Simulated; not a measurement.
# Ta4S8, r2SCAN with spin-orbit coupling: a self-consistent calculation at fixed positions

Program: an electronic-structure code (development build), plane waves with its own PAW datasets. The cell is a known structure type with other elements put in, at an estimated volume. It was generated, and needn't be a real material.

## Input

Lengths are in Å, energies in eV and positions fractional. Keys for the starting density, mixing and convergence are left out.

```yaml
crystal:
  lattice:
    - [3.316781, 0.0, 0.0]
    - [-1.65839, 2.872418, 0.0]
    - [0.0, 0.0, 24.137728]
  atoms:
    - { symbol: Ta, position: [0.0, 0.0, 0.25] }
    - { symbol: Ta, position: [0.0, 0.0, 0.75] }
    - { symbol: Ta, position: [0.0, 0.0, 0.0] }
    - { symbol: Ta, position: [0.0, 0.0, 0.5] }
    - { symbol: S, position: [0.6667, 0.3333, 0.184] }
    - { symbol: S, position: [0.3334, 0.6667, 0.684] }
    - { symbol: S, position: [0.6667, 0.3333, 0.316] }
    - { symbol: S, position: [0.3333, 0.6666, 0.816] }
    - { symbol: S, position: [0.3333, 0.6667, 0.065] }
    - { symbol: S, position: [0.6666, 0.3333, 0.565] }
    - { symbol: S, position: [0.3333, 0.6667, 0.435] }
    - { symbol: S, position: [0.6667, 0.3334, 0.935] }
kpoints:
  mp_grid: { grid: [6, 6, 1], shift: [0.0, 0.0, 0.0] }
magnetization:
  noncollinear: true
  spin_orbit: true
scf:
  occupations: { method: fermi_dirac, width: 0.0124 }
hamiltonian:
  pseudopotentials: { kind: paw_fr }
  xc: r2scan
basis:
  ecutwfc: 500
```

## Result

- Free energy: -46939.8926 eV per cell, -3911.6577 eV per atom (its zero depends on the PAW datasets)
- Energy extrapolated to zero smearing: -46939.8907 eV per cell
- Valence electrons: 100
- k-points at the start of the run: 13
- Spin: spinor wavefunctions, with every site's spin moment under 0.01 μB

Electrons near each atom are the smooth valence density's integral over a sphere (radii in Å: Ta 1.40, S 1.32). The spheres may overlap, only waves up to 11 Å⁻¹ are summed, and the values aren't ionic charges.

| Atom | Electrons |
|---|---|
| Ta 1 | 11.27 |
| Ta 2 | 11.27 |
| Ta 3 | 11.29 |
| Ta 4 | 11.29 |
| S 5 | 5.48 |
| S 6 | 5.48 |
| S 7 | 5.48 |
| S 8 | 5.48 |
| S 9 | 5.48 |
| S 10 | 5.48 |
| S 11 | 5.48 |
| S 12 | 5.48 |

Long-wave Fourier components of the smooth valence density, as its integral over the cell times exp(-iG·r), in electrons:

| h k l | d, Å | Re | Im |
|---|---|---|---|
| 0 0 2 | 12.069 | 0.13 | 0.00 |
| 0 0 4 | 6.034 | 39.6 | 0.00 |
| 0 0 6 | 4.023 | 0.40 | 0.00 |
| 0 0 8 | 3.017 | 5.17 | 0.00 |
| 0 1 0 | 2.872 | 15.1 | 0.00 |
| 1 0 0 | 2.872 | 15.1 | 0.00 |
| 1 -1 0 | 2.872 | 15.1 | 0.00 |
| 0 1 1 | 2.852 | -4.39 | 0.00 |
| 0 1 -1 | 2.852 | 4.39 | 0.00 |
| 1 0 1 | 2.852 | 4.39 | 0.00 |
| 1 0 -1 | 2.852 | -4.39 | 0.00 |
| 1 -1 1 | 2.852 | -4.39 | 0.00 |
| 1 -1 -1 | 2.852 | 4.39 | 0.00 |
| 0 1 3 | 2.705 | 9.45 | 0.00 |

This state isn't known to be the ground state.
